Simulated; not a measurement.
# F6LiBiCs2, PBE: a self-consistent calculation at fixed positions

Program: an electronic-structure code (development build), plane waves with its own PAW datasets. The cell is a known structure type with other elements put in, at an estimated volume. It was generated, and needn't be a real material.

## Input

Lengths are in Å, energies in eV and positions fractional. Keys for the starting density, mixing and convergence are left out.

```yaml
crystal:
  lattice:
    - [0.0, 4.462268, 4.462268]
    - [4.462268, 0.0, 4.462268]
    - [4.462268, 4.462268, 0.0]
  atoms:
    - { symbol: F, position: [0.76, 0.24, 0.24] }
    - { symbol: F, position: [0.24, 0.76, 0.24] }
    - { symbol: F, position: [0.24, 0.76, 0.76] }
    - { symbol: F, position: [0.76, 0.24, 0.76] }
    - { symbol: F, position: [0.24, 0.24, 0.76] }
    - { symbol: F, position: [0.76, 0.76, 0.24] }
    - { symbol: Li, position: [0.5, 0.5, 0.5] }
    - { symbol: Bi, position: [0.0, 0.0, 0.0] }
    - { symbol: Cs, position: [0.25, 0.25, 0.25] }
    - { symbol: Cs, position: [0.75, 0.75, 0.75] }
kpoints:
  mp_grid: { grid: [4, 4, 4], shift: [0.0, 0.0, 0.0] }
magnetization:
  spin_polarized: false
scf:
  occupations: { method: fermi_dirac, width: 0.0641 }
  lower_state_search: "off"
hamiltonian:
  pseudopotentials: { kind: paw }
  xc: pbe
basis:
  ecutwfc: 420
```

## Result

- Free energy: -28801.8261 eV per cell, -2880.1826 eV per atom (its zero depends on the PAW datasets)
- Energy extrapolated to zero smearing: -28801.8261 eV per cell
- Valence electrons: 78
- k-points at the start of the run: 8
- Spin: not polarised

Electrons near each atom are the smooth valence density's integral over a sphere (radii in Å: F 0.96, Li 1.40, Bi 1.40, Cs 1.40). The spheres may overlap, only waves up to 11 Å⁻¹ are summed, and the values aren't ionic charges.

| Atom | Electrons |
|---|---|
| F 1 | 6.72 |
| F 2 | 6.72 |
| F 3 | 6.72 |
| F 4 | 6.72 |
| F 5 | 6.72 |
| F 6 | 6.72 |
| Li 7 | 2.45 |
| Bi 8 | 12.99 |
| Cs 9 | 6.71 |
| Cs 10 | 6.71 |

Long-wave Fourier components of the smooth valence density, as its integral over the cell times exp(-iG·r), in electrons:

| h k l | d, Å | Re | Im |
|---|---|---|---|
| 0 0 1 | 5.153 | 11.6 | 0.00 |
| 0 1 0 | 5.153 | 11.6 | 0.00 |
| 1 0 0 | 5.153 | 11.6 | 0.00 |
| 1 1 1 | 5.153 | 11.6 | 0.00 |
| 0 1 1 | 4.462 | 15.1 | 0.00 |
| 1 0 1 | 4.462 | 15.1 | 0.00 |
| 1 1 0 | 4.462 | 15.1 | 0.00 |
| 1 1 2 | 3.155 | 5.54 | 0.00 |
| 1 -1 0 | 3.155 | 5.54 | 0.00 |
| 0 1 -1 | 3.155 | 5.54 | 0.00 |
| 1 0 -1 | 3.155 | 5.54 | 0.00 |
| 1 2 1 | 3.155 | 5.54 | 0.00 |
| 2 1 1 | 3.155 | 5.54 | 0.00 |
| 0 2 1 | 2.691 | 4.66 | 0.00 |

This state isn't known to be the ground state.
